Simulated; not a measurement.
# Na2As4Pt2K4, r2SCAN: a self-consistent calculation at fixed positions

Program: an electronic-structure code (development build), plane waves with its own PAW datasets. The cell is a known structure type with other elements put in, at an estimated volume, with no exact symmetry. It was generated, and needn't be a real material.

## Input

Lengths are in Å, energies in eV and positions fractional. Keys for the starting density, mixing and convergence are left out.

```yaml
crystal:
  lattice:
    - [-0.00217774, 0.00607887, 6.79450869]
    - [6.73892183, 0.0181198, -0.00217378]
    - [3.3910067, 7.56943049, -3.39149075]
  atoms:
    - { symbol: Na, position: [0.243294, 0.999403, 0.991785] }
    - { symbol: Na, position: [0.756607, 0.979331, 0.022751] }
    - { symbol: As, position: [0.601009, 0.614191, 0.204178] }
    - { symbol: As, position: [0.393838, 0.392083, 0.802391] }
    - { symbol: As, position: [0.909462, 0.841553, 0.786016] }
    - { symbol: As, position: [0.075256, 0.168174, 0.200925] }
    - { symbol: Pt, position: [0.753955, 0.471972, 0.000866] }
    - { symbol: Pt, position: [0.229229, 0.502191, 0.990339] }
    - { symbol: K, position: [0.83853, 0.414319, 0.641262] }
    - { symbol: K, position: [0.18984, 0.585017, 0.356932] }
    - { symbol: K, position: [0.648253, 0.066643, 0.359152] }
    - { symbol: K, position: [0.304632, 0.951244, 0.632782] }
kpoints:
  mp_grid: { grid: [3, 3, 3], shift: [0.5, 0.0, 0.5] }
magnetization:
  spin_polarized: false
scf:
  occupations: { method: methfessel_paxton, width: 0.0717 }
  lower_state_search: "off"
hamiltonian:
  pseudopotentials: { kind: paw }
  xc: r2scan
basis:
  ecutwfc: 500
```

## Result

- Free energy: -53683.0267 eV per cell, -4473.5856 eV per atom (its zero depends on the PAW datasets)
- Energy extrapolated to zero smearing: -53683.0257 eV per cell
- Valence electrons: 150
- k-points at the start of the run: 14
- Spin: not polarised

Electrons near each atom are the smooth valence density's integral over a sphere (radii in Å: Na 1.40, As 1.40, Pt 1.40, K 1.40). The spheres may overlap, only waves up to 11 Å⁻¹ are summed, and the values aren't ionic charges.

| Atom | Electrons |
|---|---|
| Na 1 | 8.34 |
| Na 2 | 8.34 |
| As 3 | 13.88 |
| As 4 | 13.95 |
| As 5 | 13.91 |
| As 6 | 13.98 |
| Pt 7 | 16.75 |
| Pt 8 | 16.73 |
| K 9 | 7.84 |
| K 10 | 7.83 |
| K 11 | 7.84 |
| K 12 | 7.84 |

Long-wave Fourier components of the smooth valence density, as its integral over the cell times exp(-iG·r), in electrons:

| h k l | d, Å | Re | Im |
|---|---|---|---|
| 0 0 1 | 7.563 | 45.6 | -0.05 |
| 1 0 0 | 6.202 | 4.85 | -0.67 |
| 1 0 -1 | 6.194 | -1.66 | -2.03 |
| 0 1 1 | 6.168 | -22.8 | -3.15 |
| 0 1 0 | 6.143 | -20.9 | -2.27 |
| 1 -1 -1 | 4.786 | -1.98 | 0.24 |
| 1 1 0 | 4.783 | 5.62 | -0.23 |
| 1 0 1 | 4.053 | 6.90 | 2.73 |
| 1 1 1 | 4.052 | -23.1 | -0.43 |
| 1 -1 -2 | 4.049 | -29.8 | -0.67 |
| 0 1 2 | 4.048 | -10.2 | -6.66 |
| 1 0 -2 | 4.046 | -6.89 | 2.91 |
| 1 -1 0 | 4.040 | 21.8 | 1.56 |
| 1 1 -1 | 4.033 | 27.8 | 0.22 |

This state isn't known to be the ground state.
